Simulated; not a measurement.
# F2Sb2Se4Be2, r2SCAN: a self-consistent calculation at fixed positions

Program: an electronic-structure code (development build), plane waves with its own PAW datasets. The cell is a known structure type with other elements put in, then strained and with its atoms displaced. It was generated, and needn't be a real material.

## Input

Lengths are in Å, energies in eV and positions fractional. Keys for the starting density, mixing and convergence are left out.

```yaml
crystal:
  lattice:
    - [0.001692, 3.581841, 0.002172]
    - [6.016735, -1.788129, -0.053076]
    - [0.281251, -0.005344, -9.081108]
  atoms:
    - { symbol: F, position: [0.346664, 0.73079, 0.932514] }
    - { symbol: F, position: [0.562591, 0.254808, 0.07313] }
    - { symbol: Sb, position: [0.286961, 0.595958, 0.34365] }
    - { symbol: Sb, position: [0.717468, 0.4747, 0.678049] }
    - { symbol: Se, position: [0.178635, 0.195256, 0.704219] }
    - { symbol: Se, position: [0.919659, 0.806057, 0.21182] }
    - { symbol: Se, position: [0.365872, 0.736745, 0.555553] }
    - { symbol: Se, position: [0.550094, 0.284962, 0.445471] }
    - { symbol: Be, position: [0.035066, 0.963156, 0.510674] }
    - { symbol: Be, position: [0.028272, 0.020631, 0.982396] }
kpoints:
  mp_grid: { grid: [5, 3, 2], shift: [0.5, 0.5, 0.5] }
magnetization:
  spin_polarized: false
scf:
  occupations: { method: fermi_dirac }
  lower_state_search: "off"
hamiltonian:
  pseudopotentials: { kind: paw }
  xc: r2scan
basis:
  ecutwfc: 500
```

## Result

- Free energy: -36708.9502 eV per cell, -3670.8950 eV per atom (its zero depends on the PAW datasets)
- Energy extrapolated to zero smearing: -36708.9335 eV per cell
- Valence electrons: 112
- k-points at the start of the run: 15
- Spin: not polarised

Electrons near each atom are the smooth valence density's integral over a sphere (radii in Å: F 0.96, Sb 1.40, Se 1.40, Be 1.31). The spheres may overlap, only waves up to 11 Å⁻¹ are summed, and the values aren't ionic charges.

| Atom | Electrons |
|---|---|
| F 1 | 6.61 |
| F 2 | 6.60 |
| Sb 3 | 13.67 |
| Sb 4 | 13.50 |
| Se 5 | 15.48 |
| Se 6 | 15.22 |
| Se 7 | 15.82 |
| Se 8 | 15.38 |
| Be 9 | 1.94 |
| Be 10 | 0.95 |

Long-wave Fourier components of the smooth valence density, as its integral over the cell times exp(-iG·r), in electrons:

| h k l | d, Å | Re | Im |
|---|---|---|---|
| 0 0 1 | 9.078 | -30.5 | 0.83 |
| 0 1 0 | 6.013 | -16.1 | 5.45 |
| 0 1 1 | 5.107 | 30.7 | 1.28 |
| 0 1 -1 | 4.924 | -4.21 | 5.25 |
| 0 0 2 | 4.539 | -3.81 | -12.1 |
| 0 1 2 | 3.694 | -1.64 | -6.73 |
| 0 1 -2 | 3.556 | 1.42 | 4.15 |
| 1 0 0 | 3.434 | -15.5 | -12.9 |
| 1 -1 0 | 3.432 | 2.81 | -12.3 |
| 1 -1 -1 | 3.224 | 6.33 | -3.65 |
| 1 0 1 | 3.223 | 18.8 | 4.93 |
| 1 0 -1 | 3.201 | 5.77 | 10.4 |
| 1 -1 1 | 3.197 | -0.29 | 1.50 |
| 0 0 3 | 3.026 | 9.86 | -2.21 |

This state isn't known to be the ground state.
